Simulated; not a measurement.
# As9Cs3Mg3, r2SCAN: a self-consistent calculation at fixed positions

Program: an electronic-structure code (development build), plane waves with its own PAW datasets. The cell is a known structure type with other elements put in, then strained and with its atoms displaced. It was generated, and needn't be a real material.

## Input

Lengths are in Å, energies in eV and positions fractional. Keys for the starting density, mixing and convergence are left out.

```yaml
crystal:
  lattice:
    - [3.709887, 6.3428, -0.11608]
    - [-3.599826, 6.279256, -0.125725]
    - [-3.625009, 1.905375, 8.746131]
  atoms:
    - { symbol: As, position: [0.704296, 0.001634, 0.706164] }
    - { symbol: As, position: [0.272924, 0.012253, 0.681933] }
    - { symbol: As, position: [0.685546, 0.593989, 0.672504] }
    - { symbol: As, position: [0.690858, 0.010041, 0.333322] }
    - { symbol: As, position: [0.277529, 0.952768, 0.320182] }
    - { symbol: As, position: [0.312182, 0.352818, 0.354684] }
    - { symbol: As, position: [0.500682, 0.518968, 0.014996] }
    - { symbol: As, position: [0.954338, 0.547663, 0.005134] }
    - { symbol: As, position: [0.485235, 0.010424, 0.009122] }
    - { symbol: Cs, position: [0.98866, 0.018457, 0.992521] }
    - { symbol: Cs, position: [0.231402, 0.557073, 0.632475] }
    - { symbol: Cs, position: [0.755826, 0.461473, 0.344238] }
    - { symbol: Mg, position: [0.521249, 0.992225, 0.510199] }
    - { symbol: Mg, position: [0.325634, 0.283521, 0.100088] }
    - { symbol: Mg, position: [0.620619, 0.772015, 0.890386] }
kpoints:
  mp_grid: { grid: [3, 3, 2], shift: [0.5, 0.0, 0.0] }
magnetization:
  spin_polarized: false
scf:
  occupations: { method: fermi_dirac }
  lower_state_search: "off"
hamiltonian:
  pseudopotentials: { kind: paw }
  xc: r2scan
basis:
  ecutwfc: 500
```

## Result

- Free energy: -66610.8046 eV per cell, -4440.7203 eV per atom (its zero depends on the PAW datasets)
- Energy extrapolated to zero smearing: -66610.6074 eV per cell
- Valence electrons: 192
- k-points at the start of the run: 10
- Spin: not polarised

Electrons near each atom are the smooth valence density's integral over a sphere (radii in Å: As 1.40, Cs 1.40, Mg 1.40). The spheres may overlap, only waves up to 11 Å⁻¹ are summed, and the values aren't ionic charges.

| Atom | Electrons |
|---|---|
| As 1 | 13.98 |
| As 2 | 13.84 |
| As 3 | 13.85 |
| As 4 | 13.98 |
| As 5 | 13.76 |
| As 6 | 14.02 |
| As 7 | 13.88 |
| As 8 | 14.10 |
| As 9 | 14.06 |
| Cs 10 | 6.72 |
| Cs 11 | 6.71 |
| Cs 12 | 6.71 |
| Mg 13 | 10.20 |
| Mg 14 | 9.54 |
| Mg 15 | 10.08 |

Long-wave Fourier components of the smooth valence density, as its integral over the cell times exp(-iG·r), in electrons:

| h k l | d, Å | Re | Im |
|---|---|---|---|
| 0 0 1 | 8.786 | 8.13 | 0.89 |
| 1 1 0 | 6.187 | -45.2 | -3.79 |
| 1 0 0 | 6.171 | -49.2 | 1.38 |
| 0 1 1 | 6.076 | -43.8 | 7.66 |
| 1 0 -1 | 5.775 | 23.7 | 3.82 |
| 0 1 0 | 5.715 | 23.2 | 3.82 |
| 1 1 1 | 5.606 | 13.7 | -4.52 |
| 1 1 -1 | 4.646 | -18.2 | -1.15 |
| 1 0 1 | 4.543 | -17.5 | 3.83 |
| 0 1 2 | 4.497 | -20.4 | 10.3 |
| 0 0 2 | 4.393 | 9.36 | 0.95 |
| 1 0 -2 | 4.095 | -1.42 | -1.10 |
| 0 1 -1 | 4.081 | 2.09 | 2.14 |
| 1 1 2 | 3.971 | -15.4 | 2.94 |

This state isn't known to be the ground state.
